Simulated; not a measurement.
# Te16Ni8Se, a composed functional: a self-consistent calculation at fixed positions

Program: an electronic-structure code (development build), plane waves with its own PAW datasets. The cell is a crystal's, with a point defect. It was generated, and needn't be a real material.

## Input

Lengths are in Å, energies in eV and positions fractional. Keys for the starting density, mixing and convergence are left out.

```yaml
crystal:
  lattice:
    - [6.086603, 3.495581, -0.019769]
    - [-3.925753, 6.762561, 0.011879]
    - [-0.035271, -0.001545, 10.884038]
  atoms:
    - { symbol: Te, position: [0.158175, 0.256542, 0.134138] }
    - { symbol: Te, position: [0.183093, 0.226789, 0.63659] }
    - { symbol: Te, position: [0.181548, 0.746137, 0.104828] }
    - { symbol: Te, position: [0.138756, 0.726414, 0.609149] }
    - { symbol: Te, position: [0.652381, 0.013199, 0.112915] }
    - { symbol: Te, position: [0.64618, 0.990257, 0.651044] }
    - { symbol: Te, position: [0.684459, 0.503522, 0.127067] }
    - { symbol: Te, position: [0.676467, 0.511625, 0.603127] }
    - { symbol: Te, position: [0.319161, 0.50857, 0.383493] }
    - { symbol: Te, position: [0.291948, 0.514083, 0.887739] }
    - { symbol: Te, position: [0.337496, 0.006212, 0.355372] }
    - { symbol: Te, position: [0.351363, 0.005476, 0.852252] }
    - { symbol: Te, position: [0.843155, 0.231462, 0.392671] }
    - { symbol: Te, position: [0.813228, 0.261653, 0.866573] }
    - { symbol: Te, position: [0.821855, 0.721565, 0.390543] }
    - { symbol: Te, position: [0.83841, 0.744179, 0.885911] }
    - { symbol: Ni, position: [0.995486, 0.011309, 0.006672], spin: 2.0 }
    - { symbol: Ni, position: [0.01824, 0.000957, 0.475724], spin: 2.0 }
    - { symbol: Ni, position: [0.009672, 0.499063, 0.992928], spin: 2.0 }
    - { symbol: Ni, position: [0.002383, 0.498589, 0.487698], spin: 2.0 }
    - { symbol: Ni, position: [0.453877, 0.72836, 0.025256], spin: 2.0 }
    - { symbol: Ni, position: [0.492062, 0.743932, 0.510572], spin: 2.0 }
    - { symbol: Ni, position: [0.49276, 0.234179, 0.996624], spin: 2.0 }
    - { symbol: Ni, position: [0.449796, 0.244891, 0.504662], spin: 2.0 }
    - { symbol: Se, position: [0.988741, 0.028315, 0.725929] }
kpoints:
  mp_grid: { grid: [3, 3, 2], shift: [0.5, 0.5, 0.5] }
magnetization:
  spin_polarized: true
scf:
  occupations: { method: fermi_dirac }
hamiltonian:
  pseudopotentials: { kind: paw }
  xc: { exchange: pbe, correlation: lyp }
basis:
  ecutwfc: 420
```

## Result

- Free energy: -163798.9817 eV per cell, -6551.9593 eV per atom (its zero depends on the PAW datasets)
- Energy extrapolated to zero smearing: -163798.7071 eV per cell
- Valence electrons: 416
- k-points at the start of the run: 9
- Spin: collinear, with every site's spin moment under 0.01 μB

Electrons near each atom are the smooth valence density's integral over a sphere (radii in Å: Te 1.40, Ni 1.38, Se 1.40). The spheres may overlap, only waves up to 11 Å⁻¹ are summed, and the values aren't ionic charges.

| Atom | Electrons |
|---|---|
| Te 1 | 14.05 |
| Te 2 | 14.35 |
| Te 3 | 14.37 |
| Te 4 | 14.15 |
| Te 5 | 14.09 |
| Te 6 | 14.14 |
| Te 7 | 14.03 |
| Te 8 | 14.12 |
| Te 9 | 14.13 |
| Te 10 | 14.20 |
| Te 11 | 14.08 |
| Te 12 | 14.09 |
| Te 13 | 14.13 |
| Te 14 | 14.12 |
| Te 15 | 14.12 |
| Te 16 | 14.09 |
| Ni 17 | 17.51 |
| Ni 18 | 17.73 |
| Ni 19 | 17.97 |
| Ni 20 | 18.00 |
| Ni 21 | 18.02 |
| Ni 22 | 17.67 |
| Ni 23 | 17.64 |
| Ni 24 | 17.67 |
| Se 25 | 15.43 |

Long-wave Fourier components of the smooth valence density, as its integral over the cell times exp(-iG·r), in electrons:

| h k l | d, Å | Re | Im |
|---|---|---|---|
| 0 0 1 | 10.884 | -2.61 | 13.7 |
| 0 1 0 | 7.819 | 10.4 | -2.36 |
| 1 0 0 | 7.019 | 17.3 | -13.8 |
| 0 1 1 | 6.359 | 3.66 | 15.3 |
| 0 1 -1 | 6.341 | -3.61 | -17.2 |
| 1 0 -1 | 5.914 | 0.69 | -10.5 |
| 1 0 1 | 5.883 | -7.34 | 11.5 |
| 0 0 2 | 5.442 | 122 | -3.77 |
| 1 -1 0 | 5.235 | 3.10 | 2.56 |
| 1 1 0 | 5.211 | 1.38 | -3.08 |
| 1 -1 -1 | 4.729 | -17.7 | -0.92 |
| 1 -1 1 | 4.706 | -17.0 | 13.3 |
| 1 1 -1 | 4.704 | 13.6 | 4.78 |
| 1 1 1 | 4.696 | -0.48 | 14.2 |

This state isn't known to be the ground state.
